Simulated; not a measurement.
# Cd2Ni4O8, PBE: a self-consistent calculation at fixed positions

Program: an electronic-structure code (development build), plane waves with its own PAW datasets. The cell is a known structure type with other elements put in, then strained and with its atoms displaced. It was generated, and needn't be a real material.

## Input

Lengths are in Å, energies in eV and positions fractional. Keys for the starting density, mixing and convergence are left out.

```yaml
crystal:
  lattice:
    - [-0.009893, 4.335745, 4.396572]
    - [4.343586, -0.097828, 4.484506]
    - [4.34132, 4.421413, -0.095561]
  atoms:
    - { symbol: Cd, position: [0.981762, 0.004075, 0.975692] }
    - { symbol: Cd, position: [0.243605, 0.253199, 0.265857] }
    - { symbol: Ni, position: [0.612094, 0.627483, 0.631509] }
    - { symbol: Ni, position: [0.133523, 0.631078, 0.611724] }
    - { symbol: Ni, position: [0.63849, 0.634541, 0.125715] }
    - { symbol: Ni, position: [0.61942, 0.140174, 0.626162] }
    - { symbol: O, position: [0.369297, 0.416215, 0.402872] }
    - { symbol: O, position: [0.436156, 0.830931, 0.860652] }
    - { symbol: O, position: [0.398682, 0.381918, 0.805037] }
    - { symbol: O, position: [0.863699, 0.418999, 0.854046] }
    - { symbol: O, position: [0.822238, 0.401613, 0.386848] }
    - { symbol: O, position: [0.85911, 0.863685, 0.857733] }
    - { symbol: O, position: [0.424291, 0.817056, 0.371853] }
    - { symbol: O, position: [0.838617, 0.844865, 0.446902] }
kpoints:
  mp_grid: { grid: [4, 4, 4], shift: [0.5, 0.5, 0.0] }
magnetization:
  spin_polarized: false
scf:
  occupations: { method: fermi_dirac }
  lower_state_search: "off"
hamiltonian:
  pseudopotentials: { kind: paw }
  xc: pbe
basis:
  ecutwfc: 420
```

## Result

- Free energy: -44397.0689 eV per cell, -3171.2192 eV per atom (its zero depends on the PAW datasets)
- Energy extrapolated to zero smearing: -44396.8542 eV per cell
- Valence electrons: 160
- k-points at the start of the run: 32
- Spin: not polarised

Electrons near each atom are the smooth valence density's integral over a sphere (radii in Å: Cd 1.40, Ni 1.38, O 0.95). The spheres may overlap, only waves up to 11 Å⁻¹ are summed, and the values aren't ionic charges.

| Atom | Electrons |
|---|---|
| Cd 1 | 18.94 |
| Cd 2 | 18.74 |
| Ni 3 | 17.97 |
| Ni 4 | 17.85 |
| Ni 5 | 17.85 |
| Ni 6 | 17.77 |
| O 7 | 5.58 |
| O 8 | 5.53 |
| O 9 | 5.58 |
| O 10 | 5.53 |
| O 11 | 5.58 |
| O 12 | 5.64 |
| O 13 | 5.57 |
| O 14 | 5.52 |

Long-wave Fourier components of the smooth valence density, as its integral over the cell times exp(-iG·r), in electrons:

| h k l | d, Å | Re | Im |
|---|---|---|---|
| 0 1 0 | 5.174 | -12.2 | 11.5 |
| 0 0 1 | 5.170 | -13.3 | 13.3 |
| 1 0 0 | 5.042 | -11.5 | 12.5 |
| 1 1 1 | 5.027 | -12.0 | -3.25 |
| 1 1 0 | 4.485 | -0.30 | 0.70 |
| 1 0 1 | 4.425 | 1.66 | 5.47 |
| 0 1 1 | 4.347 | 4.91 | 3.89 |
| 0 1 -1 | 3.217 | 29.7 | -1.19 |
| 1 0 -1 | 3.125 | 29.8 | 5.72 |
| 1 2 1 | 3.119 | 28.6 | 3.51 |
| 1 -1 0 | 3.105 | 29.8 | 5.22 |
| 1 1 2 | 3.097 | 28.8 | 6.20 |
| 2 1 1 | 3.087 | 27.3 | 0.11 |
| 1 1 -1 | 2.725 | 29.7 | -36.2 |

This state isn't known to be the ground state.
